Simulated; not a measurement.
# TiPbF6, PBE +U: a self-consistent calculation at fixed positions

Program: an electronic-structure code (development build), plane waves with its own PAW datasets. The cell is a known structure type with other elements put in, at an estimated volume. It was generated, and needn't be a real material.

## Input

Lengths are in Å, energies in eV and positions fractional. Keys for the starting density, mixing and convergence are left out.

```yaml
crystal:
  lattice:
    - [2.580354, 4.469301, 0.0]
    - [-2.580354, 4.469301, 0.0]
    - [-2.580354, 1.489764, 4.574186]
  atoms:
    - { symbol: Ti, position: [0.0, 0.0, 0.0] }
    - { symbol: Pb, position: [0.5, 0.0, 0.5] }
    - { symbol: F, position: [0.239, 0.859, 0.76] }
    - { symbol: F, position: [0.902, 0.479, 0.76] }
    - { symbol: F, position: [0.619, 0.142, 0.76] }
    - { symbol: F, position: [0.761, 0.141, 0.24] }
    - { symbol: F, position: [0.098, 0.521, 0.24] }
    - { symbol: F, position: [0.381, 0.858, 0.24] }
kpoints:
  mp_grid: { grid: [4, 5, 4], shift: [0.0, 0.0, 0.5] }
magnetization:
  spin_polarized: false
scf:
  occupations: { method: fermi_dirac }
hamiltonian:
  pseudopotentials: { kind: paw }
  xc: pbe
  hubbard:
    projectors: all-electron-ortho-atomic
    sites: [{ species: Ti, l: d, u_eff: 1.92 }]
    double_counting: amf
basis:
  ecutwfc: 420
```

## Result

- Free energy: -19259.9577 eV per cell, -2407.4947 eV per atom (its zero depends on the PAW datasets)
- Energy extrapolated to zero smearing: -19259.9381 eV per cell
- Valence electrons: 68
- k-points at the start of the run: 40
- Spin: not polarised

Electrons near each atom are the smooth valence density's integral over a sphere (radii in Å: Ti 1.40, Pb 1.40, F 0.96). The spheres may overlap, only waves up to 11 Å⁻¹ are summed, and the values aren't ionic charges.

| Atom | Electrons |
|---|---|
| Ti 1 | 11.74 |
| Pb 2 | 12.47 |
| F 3 | 6.76 |
| F 4 | 6.76 |
| F 5 | 6.76 |
| F 6 | 6.76 |
| F 7 | 6.76 |
| F 8 | 6.76 |

Eigenvalues of the Hubbard occupation matrices (for one spin):

- Ti 1 3d: 0.14 0.18 0.18 0.28 0.28

Long-wave Fourier components of the smooth valence density, as its integral over the cell times exp(-iG·r), in electrons:

| h k l | d, Å | Re | Im |
|---|---|---|---|
| 0 0 1 | 4.574 | 1.30 | 0.00 |
| 0 1 1 | 4.250 | 0.88 | 0.00 |
| 1 1 0 | 4.250 | 0.88 | 0.00 |
| 1 0 0 | 4.250 | 0.88 | 0.00 |
| 1 1 1 | 3.745 | 20.4 | 0.00 |
| 0 1 0 | 3.745 | 20.4 | 0.00 |
| 1 0 -1 | 3.745 | 20.4 | 0.00 |
| 0 1 2 | 2.721 | 10.8 | 0.00 |
| 1 0 1 | 2.721 | 10.8 | 0.00 |
| 1 1 -1 | 2.721 | 10.8 | 0.00 |
| 1 2 1 | 2.580 | -1.85 | 0.00 |
| 1 -1 -1 | 2.580 | -1.85 | 0.00 |
| 2 1 0 | 2.580 | -1.85 | 0.00 |
| 0 1 -1 | 2.339 | -0.96 | 0.00 |

This state isn't known to be the ground state.
